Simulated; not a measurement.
# B2O6Sc2, PBE: a self-consistent calculation at fixed positions

Program: an electronic-structure code (development build), plane waves with its own PAW datasets. The cell is a crystal's, with a point defect. It was generated, and needn't be a real material. It carries a charge of -1 e.

## Input

Lengths are in Å, energies in eV and positions fractional. Keys for the starting density, mixing and convergence are left out.

```yaml
crystal:
  lattice:
    - [4.693796, 0.025543, -0.002432]
    - [-2.324777, 3.957341, 0.001929]
    - [-2.342131, 1.311481, 5.028588]
  atoms:
    - { symbol: B, position: [0.980522, 0.743835, 0.768805] }
    - { symbol: O, position: [0.229985, 0.440896, 0.747693] }
    - { symbol: O, position: [0.529818, 0.0273, 0.749906] }
    - { symbol: O, position: [0.026023, 0.250113, 0.248326] }
    - { symbol: O, position: [0.750188, 0.544186, 0.249309] }
    - { symbol: O, position: [0.45373, 0.952781, 0.24759] }
    - { symbol: B, position: [0.260268, 0.731256, 0.767297] }
    - { symbol: O, position: [0.764318, 0.246356, 0.265999] }
    - { symbol: Sc, position: [0.997785, 0.988691, 0.007748] }
    - { symbol: Sc, position: [0.503538, 0.475065, 0.522186] }
kpoints:
  mp_grid: { grid: [5, 5, 4], shift: [0.5, 0.0, 0.5] }
magnetization:
  spin_polarized: false
scf:
  occupations: { method: fermi_dirac }
  lower_state_search: "off"
hamiltonian:
  pseudopotentials: { kind: paw }
  xc: pbe
total_charge: -1
basis:
  ecutwfc: 420
```

## Result

- Free energy: -7967.2399 eV per cell, -796.7240 eV per atom (its zero depends on the PAW datasets)
- Energy extrapolated to zero smearing: -7967.1661 eV per cell
- Valence electrons: 65
- k-points at the start of the run: 50
- Spin: not polarised

Electrons near each atom are the smooth valence density's integral over a sphere (radii in Å: B 1.15, O 0.95, Sc 1.40). The spheres may overlap, only waves up to 11 Å⁻¹ are summed, and the values aren't ionic charges.

| Atom | Electrons |
|---|---|
| B 1 | 3.59 |
| O 2 | 6.02 |
| O 3 | 6.03 |
| O 4 | 6.13 |
| O 5 | 5.95 |
| O 6 | 5.88 |
| B 7 | 5.80 |
| O 8 | 6.45 |
| Sc 9 | 10.51 |
| Sc 10 | 10.34 |

Long-wave Fourier components of the smooth valence density, as the integral over the cell of the density times exp(-iG·r), in electrons:

| h k l | d, Å | Re | Im |
|---|---|---|---|
| 0 0 1 | 5.027 | 0.17 | -4.86 |
| 1 0 0 | 3.920 | -1.75 | 2.10 |
| 1 -1 -1 | 3.886 | 2.78 | -2.16 |
| 0 1 0 | 3.839 | 0.17 | -6.07 |
| 1 0 -1 | 3.576 | 2.19 | 3.56 |
| 1 -1 0 | 3.546 | 2.02 | 2.06 |
| 0 1 1 | 3.513 | 6.95 | 1.06 |
| 1 0 1 | 2.762 | 22.3 | -4.52 |
| 1 -1 -2 | 2.752 | 21.6 | -1.90 |
| 0 1 -1 | 2.733 | 17.4 | 3.20 |
| 0 0 2 | 2.514 | -14.2 | -1.17 |
| 1 0 -2 | 2.422 | 2.76 | -2.55 |
| 1 -1 1 | 2.412 | -1.92 | 2.59 |
| 0 1 2 | 2.402 | 0.14 | 5.48 |

This state isn't known to be the ground state.
